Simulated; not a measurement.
# Si2Pr, PBE: a self-consistent calculation at fixed positions

Program: an electronic-structure code (development build), plane waves with its own PAW datasets. The cell is a known structure type with other elements put in, then strained and with its atoms displaced. It was generated, and needn't be a real material.

## Input

Lengths are in Å, energies in eV and positions fractional. Keys for the starting density, mixing and convergence are left out.

```yaml
crystal:
  lattice:
    - [4.000589, -0.063982, 0.077995]
    - [-2.055705, 3.408272, -0.049077]
    - [0.084202, -0.012564, 4.177354]
  atoms:
    - { symbol: Si, position: [0.33781, 0.671154, 0.505823] }
    - { symbol: Si, position: [0.663128, 0.335458, 0.497734] }
    - { symbol: Pr, position: [0.01141, 0.003033, 0.005541] }
kpoints:
  mp_grid: { grid: [5, 5, 4], shift: [0.5, 0.0, 0.5] }
magnetization:
  spin_polarized: false
scf:
  occupations: { method: gaussian, width: 0.1986 }
  lower_state_search: "off"
hamiltonian:
  pseudopotentials: { kind: paw }
  xc: pbe
basis:
  ecutwfc: 420
```

## Result

- Free energy: -8207.6429 eV per cell, -2735.8810 eV per atom (its zero depends on the PAW datasets)
- Energy extrapolated to zero smearing: -8207.5456 eV per cell
- Valence electrons: 21
- k-points at the start of the run: 50
- Spin: not polarised

Electrons near each atom are the smooth valence density's integral over a sphere (radii in Å: Si 1.40, Pr 1.40). The spheres may overlap, only waves up to 11 Å⁻¹ are summed, and the values aren't ionic charges.

| Atom | Electrons |
|---|---|
| Si 1 | 3.79 |
| Si 2 | 3.79 |
| Pr 3 | 10.53 |

Long-wave Fourier components of the smooth valence density, as its integral over the cell times exp(-iG·r), in electrons:

| h k l | d, Å | Re | Im |
|---|---|---|---|
| 0 0 1 | 4.175 | 3.93 | -0.24 |
| 1 -1 0 | 3.489 | 5.25 | -0.39 |
| 1 0 0 | 3.391 | 4.98 | -0.47 |
| 0 1 0 | 3.375 | 5.06 | -0.09 |
| 1 -1 1 | 2.727 | 5.51 | -0.41 |
| 1 0 1 | 2.673 | 5.39 | -0.50 |
| 0 1 -1 | 2.631 | 5.17 | 0.06 |
| 1 -1 -1 | 2.630 | 5.14 | -0.06 |
| 0 1 1 | 2.618 | 5.04 | -0.26 |
| 1 0 -1 | 2.593 | 4.97 | -0.15 |
| 0 0 2 | 2.087 | 2.84 | -0.19 |
| 2 -1 0 | 1.998 | 2.42 | -0.29 |
| 1 -2 0 | 1.988 | 2.37 | -0.08 |
| 1 1 0 | 1.934 | 2.04 | -0.19 |

This state isn't known to be the ground state.
